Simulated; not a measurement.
# Tl2Au6Rb4, a composed functional: a self-consistent calculation at fixed positions

Program: an electronic-structure code (development build), plane waves with its own PAW datasets. The cell is a slab in vacuum. It was generated, and needn't be a real material.

## Input

Lengths are in Å, energies in eV and positions fractional. Keys for the starting density, mixing and convergence are left out.

```yaml
crystal:
  lattice:
    - [10.596926, 0.0, 0.0]
    - [3.117645, -8.242948, 0.0]
    - [0.0, 0.0, 16.343902]
  atoms:
    - { symbol: Tl, position: [0.650866, 0.630882, 0.092793] }
    - { symbol: Tl, position: [0.43421, 0.51424, 0.009475] }
    - { symbol: Au, position: [0.884026, 0.363088, 0.105551] }
    - { symbol: Au, position: [0.959215, 0.102956, 0.203598] }
    - { symbol: Au, position: [0.382234, 0.125357, 0.22339] }
    - { symbol: Au, position: [0.310959, 0.408415, 0.13648] }
    - { symbol: Au, position: [0.034396, 0.077598, 0.052212] }
    - { symbol: Au, position: [0.153924, 0.228186, 0.171892] }
    - { symbol: Rb, position: [0.408934, 0.028112, 0.019767] }
    - { symbol: Rb, position: [0.712651, 0.109565, 0.082663] }
    - { symbol: Rb, position: [0.296198, 0.774245, 0.197494] }
    - { symbol: Rb, position: [0.976911, 0.698759, 0.133408] }
kpoints:
  mp_grid: { grid: [2, 3, 1], shift: [0.0, 0.0, 0.0] }
magnetization:
  spin_polarized: false
scf:
  occupations: { method: cold, width: 0.0271 }
  lower_state_search: "off"
hamiltonian:
  pseudopotentials: { kind: paw }
  xc: { exchange: r2scan, correlation: pbesol }
basis:
  ecutwfc: 500
```

## Result

- Free energy: -115145.1591 eV per cell, -9595.4299 eV per atom (its zero depends on the PAW datasets)
- Energy extrapolated to zero smearing: -115145.1597 eV per cell
- Valence electrons: 176
- k-points at the start of the run: 4
- Spin: not polarised

Electrons near each atom are the smooth valence density's integral over a sphere (radii in Å: Tl 1.40, Au 1.40, Rb 1.40). The spheres may overlap, only waves up to 11 Å⁻¹ are summed, and the values aren't ionic charges.

| Atom | Electrons |
|---|---|
| Tl 1 | 11.26 |
| Tl 2 | 11.23 |
| Au 3 | 17.89 |
| Au 4 | 17.91 |
| Au 5 | 17.92 |
| Au 6 | 17.86 |
| Au 7 | 17.90 |
| Au 8 | 17.95 |
| Rb 9 | 7.46 |
| Rb 10 | 7.47 |
| Rb 11 | 7.47 |
| Rb 12 | 7.46 |

Long-wave Fourier components of the smooth valence density, as its integral over the cell times exp(-iG·r), in electrons:

| h k l | d, Å | Re | Im |
|---|---|---|---|
| 0 0 1 | 16.344 | 110 | -112 |
| 1 0 0 | 9.912 | 18.1 | -29.3 |
| 1 0 1 | 8.475 | -14.8 | -27.5 |
| 1 0 -1 | 8.475 | 35.0 | 9.85 |
| 0 1 0 | 8.243 | 11.0 | -54.3 |
| 0 0 2 | 8.172 | -4.78 | -110 |
| 1 1 0 | 7.848 | 4.87 | -30.1 |
| 0 1 1 | 7.360 | -45.0 | -40.6 |
| 0 1 -1 | 7.360 | 37.6 | -15.0 |
| 1 1 1 | 7.075 | -6.92 | -12.9 |
| 1 1 -1 | 7.075 | 29.7 | -27.1 |
| 1 0 2 | 6.305 | -18.7 | -3.29 |
| 1 0 -2 | 6.305 | 1.98 | 45.7 |
| 0 1 2 | 5.803 | -52.1 | 20.9 |

This state isn't known to be the ground state.
